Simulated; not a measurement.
# Y4Cu4Ag2, PBE: a self-consistent calculation at fixed positions

Program: an electronic-structure code (development build), plane waves with its own PAW datasets. The cell is a known structure type with other elements put in, then strained and with its atoms displaced. It was generated, and needn't be a real material.

## Input

Lengths are in Å, energies in eV and positions fractional. Keys for the starting density, mixing and convergence are left out.

```yaml
crystal:
  lattice:
    - [7.703995, -0.015612, 0.003427]
    - [-0.015612, 7.668374, -0.00612]
    - [0.001681, -0.003002, 3.763944]
  atoms:
    - { symbol: "Y", position: [0.206437, 0.664456, 0.504756] }
    - { symbol: "Y", position: [0.346358, 0.164933, 0.516475] }
    - { symbol: "Y", position: [0.826122, 0.341632, 0.425765] }
    - { symbol: "Y", position: [0.687373, 0.810639, 0.4516] }
    - { symbol: Cu, position: [0.386771, 0.846199, 0.007646] }
    - { symbol: Cu, position: [0.106551, 0.414475, 0.028722] }
    - { symbol: Cu, position: [0.614776, 0.139932, 0.944648] }
    - { symbol: Cu, position: [0.914523, 0.647744, 0.942884] }
    - { symbol: Ag, position: [0.008732, 0.01714, 0.987504] }
    - { symbol: Ag, position: [0.481683, 0.494217, 0.993728] }
kpoints:
  mp_grid: { grid: [3, 3, 5], shift: [0.5, 0.0, 0.0] }
magnetization:
  spin_polarized: false
scf:
  occupations: { method: gaussian, width: 0.0115 }
  lower_state_search: "off"
hamiltonian:
  pseudopotentials: { kind: paw }
  xc: pbe
basis:
  ecutwfc: 420
```

## Result

- Free energy: -57078.1807 eV per cell, -5707.8181 eV per atom (its zero depends on the PAW datasets)
- Energy extrapolated to zero smearing: -57078.1804 eV per cell
- Valence electrons: 158
- k-points at the start of the run: 23
- Spin: not polarised

Electrons near each atom are the smooth valence density's integral over a sphere (radii in Å: Y 1.40, Cu 1.40, Ag 1.40). The spheres may overlap, only waves up to 11 Å⁻¹ are summed, and the values aren't ionic charges.

| Atom | Electrons |
|---|---|
| Y 1 | 8.92 |
| Y 2 | 8.81 |
| Y 3 | 8.82 |
| Y 4 | 8.77 |
| Cu 5 | 18.50 |
| Cu 6 | 18.58 |
| Cu 7 | 18.47 |
| Cu 8 | 18.56 |
| Ag 9 | 17.95 |
| Ag 10 | 18.02 |

Long-wave Fourier components of the smooth valence density, as its integral over the cell times exp(-iG·r), in electrons:

| h k l | d, Å | Re | Im |
|---|---|---|---|
| 1 0 0 | 7.704 | 0.42 | -4.62 |
| 0 1 0 | 7.668 | -6.35 | 4.50 |
| 1 -1 0 | 5.446 | -15.8 | 2.41 |
| 1 1 0 | 5.424 | -4.89 | 8.14 |
| 2 0 0 | 3.852 | 28.2 | 3.68 |
| 0 2 0 | 3.834 | 9.55 | -5.18 |
| 0 0 1 | 3.764 | 65.4 | 5.08 |
| 2 -1 0 | 3.448 | 24.5 | 0.48 |
| 1 -2 0 | 3.438 | -7.68 | -5.41 |
| 2 1 0 | 3.437 | -30.2 | -2.00 |
| 1 2 0 | 3.427 | 26.8 | -11.6 |
| 1 0 1 | 3.383 | -0.42 | -5.39 |
| 0 1 -1 | 3.381 | -1.77 | -1.13 |
| 1 0 -1 | 3.381 | 6.94 | -2.95 |

This state isn't known to be the ground state.
